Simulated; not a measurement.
# V2O10Ge2, RPBE +U: a self-consistent calculation at fixed positions

Program: an electronic-structure code (development build), plane waves with its own PAW datasets. The cell is a known structure type with other elements put in, at an estimated volume. It was generated, and needn't be a real material.

## Input

Lengths are in Å, energies in eV and positions fractional. Keys for the starting density, mixing and convergence are left out.

```yaml
crystal:
  lattice:
    - [6.32920693, 0.0, 0.0]
    - [0.0, 6.32920693, 0.0]
    - [0.0, 0.0, 4.06291602]
  atoms:
    - { symbol: V, position: [0.25, 0.25, 0.7818] }
    - { symbol: V, position: [0.75, 0.75, 0.2182] }
    - { symbol: O, position: [0.25, 0.25, 0.2058] }
    - { symbol: O, position: [0.75, 0.75, 0.7942] }
    - { symbol: Ge, position: [0.25, 0.75, 0.5] }
    - { symbol: Ge, position: [0.75, 0.25, 0.5] }
    - { symbol: O, position: [0.7694, 0.4443, 0.2866] }
    - { symbol: O, position: [0.0557, 0.7694, 0.2866] }
    - { symbol: O, position: [0.7306, 0.0557, 0.2866] }
    - { symbol: O, position: [0.4443, 0.7306, 0.2866] }
    - { symbol: O, position: [0.2306, 0.5557, 0.7134] }
    - { symbol: O, position: [0.9443, 0.2306, 0.7134] }
    - { symbol: O, position: [0.2694, 0.9443, 0.7134] }
    - { symbol: O, position: [0.5557, 0.2694, 0.7134] }
  symmetry: { detect: false, time_reversal: true }
kpoints:
  mp_grid: { grid: [3, 3, 5], shift: [0.0, 0.0, 0.5] }
magnetization:
  spin_polarized: true
scf:
  occupations: { method: fermi_dirac }
  lower_state_search: "off"
hamiltonian:
  pseudopotentials: { kind: paw }
  xc: rpbe
  hubbard:
    projectors: all-electron-ortho-atomic
    sites: [{ species: V, l: d, u: 5.58, j: 0.99 }]
total_charge: 2
basis:
  ecutwfc: 420
```

## Result

- Free energy: -20112.5046 eV per cell, -1436.6075 eV per atom (its zero depends on the PAW datasets)
- Energy extrapolated to zero smearing: -20112.3667 eV per cell
- Valence electrons: 112
- k-points at the start of the run: 23
- Spin: collinear
- Total spin moment of the cell: about 4.0 μB

Electrons near each atom are the smooth valence density's integral over a sphere (radii in Å: V 1.40, O 0.95, Ge 1.40). The spheres may overlap, only waves up to 11 Å⁻¹ are summed, and the values aren't ionic charges. The spin moments are the program's own, from other spheres that don't overlap.

| Atom | Electrons | Spin moment, μB |
|---|---|---|
| V 1 | 12.99 | -0.57 |
| V 2 | 12.99 | -0.57 |
| O 3 | 5.49 | 0.58 |
| O 4 | 5.49 | 0.58 |
| Ge 5 | 19.01 | 0.01 |
| Ge 6 | 19.01 | 0.01 |
| O 7 | 5.87 | 0.39 |
| O 8 | 5.87 | 0.39 |
| O 9 | 5.87 | 0.39 |
| O 10 | 5.87 | 0.39 |
| O 11 | 5.87 | 0.39 |
| O 12 | 5.87 | 0.39 |
| O 13 | 5.87 | 0.39 |
| O 14 | 5.87 | 0.39 |

Long-wave Fourier components of the smooth valence density, as its integral over the cell times exp(-iG·r), in electrons:

| h k l | d, Å | Re | Im |
|---|---|---|---|
| 1 1 0 | 4.475 | 6.53 | 0.00 |
| 1 -1 0 | 4.475 | -6.53 | 0.00 |
| 0 0 1 | 4.063 | -24.4 | 0.00 |
| 0 1 1 | 3.419 | 20.2 | 0.00 |
| 0 1 -1 | 3.419 | -20.2 | 0.00 |
| 1 0 1 | 3.419 | 20.2 | 0.00 |
| 1 0 -1 | 3.419 | -20.2 | 0.00 |
| 0 2 0 | 3.165 | -48.8 | 0.00 |
| 2 0 0 | 3.165 | -48.8 | 0.00 |
| 1 1 1 | 3.008 | -27.5 | 0.00 |
| 1 1 -1 | 3.008 | -27.5 | 0.00 |
| 1 -1 1 | 3.008 | 27.5 | 0.00 |
| 1 -1 -1 | 3.008 | 27.5 | 0.00 |
| 0 2 1 | 2.497 | 12.9 | 0.00 |

This state isn't known to be the ground state.
